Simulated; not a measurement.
# S8Lu4Cd2, PBE: a self-consistent calculation at fixed positions

Program: an electronic-structure code (development build), plane waves with its own PAW datasets. The cell is a slab in vacuum. It was generated, and needn't be a real material.

## Input

Lengths are in Å, energies in eV and positions fractional. Keys for the starting density, mixing and convergence are left out.

```yaml
crystal:
  lattice:
    - [7.981469, 0.0, 0.0]
    - [3.91904, 6.694632, 0.0]
    - [0.0, 0.0, 22.63870331]
  atoms:
    - { symbol: S, position: [0.48936, 0.479424, 0.44672981] }
    - { symbol: S, position: [0.67261, 0.128469, 0.58973148] }
    - { symbol: S, position: [0.669353, 0.635865, 0.58634378] }
    - { symbol: S, position: [0.164904, 0.634708, 0.58959972] }
    - { symbol: S, position: [0.991437, 0.473642, 0.44905573] }
    - { symbol: S, position: [0.15236, 0.132942, 0.59207979] }
    - { symbol: S, position: [0.490124, 0.971205, 0.44593843] }
    - { symbol: S, position: [0.983427, 0.975069, 0.45009081] }
    - { symbol: Lu, position: [0.823287, 0.80864, 0.51518739] }
    - { symbol: Lu, position: [0.320584, 0.810929, 0.51913139] }
    - { symbol: Lu, position: [0.644743, 0.645123, 0.3754632] }
    - { symbol: Lu, position: [0.820377, 0.307774, 0.51759513] }
    - { symbol: Cd, position: [0.333794, 0.302598, 0.6245368] }
    - { symbol: Cd, position: [0.322344, 0.305138, 0.40990082] }
kpoints:
  mp_grid: { grid: [3, 3, 1], shift: [0.5, 0.0, 0.0] }
magnetization:
  spin_polarized: false
scf:
  occupations: { method: fermi_dirac }
  lower_state_search: "off"
hamiltonian:
  pseudopotentials: { kind: paw }
  xc: pbe
efield:
  axis: 3
  dipole_correction: true
  amplitude: 0.063
basis:
  ecutwfc: 420
```

## Result

- Free energy: -82669.7468 eV per cell, -5904.9819 eV per atom (its zero depends on the PAW datasets)
- Energy extrapolated to zero smearing: -82669.6292 eV per cell
- Valence electrons: 188
- k-points at the start of the run: 5
- Spin: not polarised

Electrons near each atom are the smooth valence density's integral over a sphere (radii in Å: S 1.32, Lu 1.40, Cd 1.40). The spheres may overlap, only waves up to 11 Å⁻¹ are summed, and the values aren't ionic charges.

| Atom | Electrons |
|---|---|
| S 1 | 5.36 |
| S 2 | 5.28 |
| S 3 | 5.24 |
| S 4 | 5.28 |
| S 5 | 5.35 |
| S 6 | 5.24 |
| S 7 | 5.40 |
| S 8 | 5.34 |
| Lu 9 | 22.78 |
| Lu 10 | 22.74 |
| Lu 11 | 22.65 |
| Lu 12 | 22.77 |
| Cd 13 | 18.75 |
| Cd 14 | 18.77 |

Long-wave Fourier components of the smooth valence density, as its integral over the cell times exp(-iG·r), in electrons:

| h k l | d, Å | Re | Im |
|---|---|---|---|
| 0 0 1 | 22.639 | -165 | -0.87 |
| 0 0 2 | 11.319 | 107 | -0.25 |
| 0 0 3 | 7.546 | -43.7 | 4.08 |
| 1 0 0 | 6.888 | -20.0 | 6.86 |
| 1 1 0 | 6.823 | -13.8 | -11.6 |
| 0 1 0 | 6.695 | -16.8 | 5.15 |
| 1 0 1 | 6.590 | 25.0 | 0.44 |
| 1 0 -1 | 6.590 | -0.71 | -17.6 |
| 1 1 1 | 6.533 | -8.71 | 15.6 |
| 1 1 -1 | 6.533 | 22.6 | 6.31 |
| 0 1 1 | 6.420 | 23.5 | 2.49 |
| 0 1 -1 | 6.420 | -2.88 | -17.2 |
| 1 0 2 | 5.884 | -8.04 | -0.84 |
| 1 0 -2 | 5.884 | 21.1 | 27.5 |

This state isn't known to be the ground state.
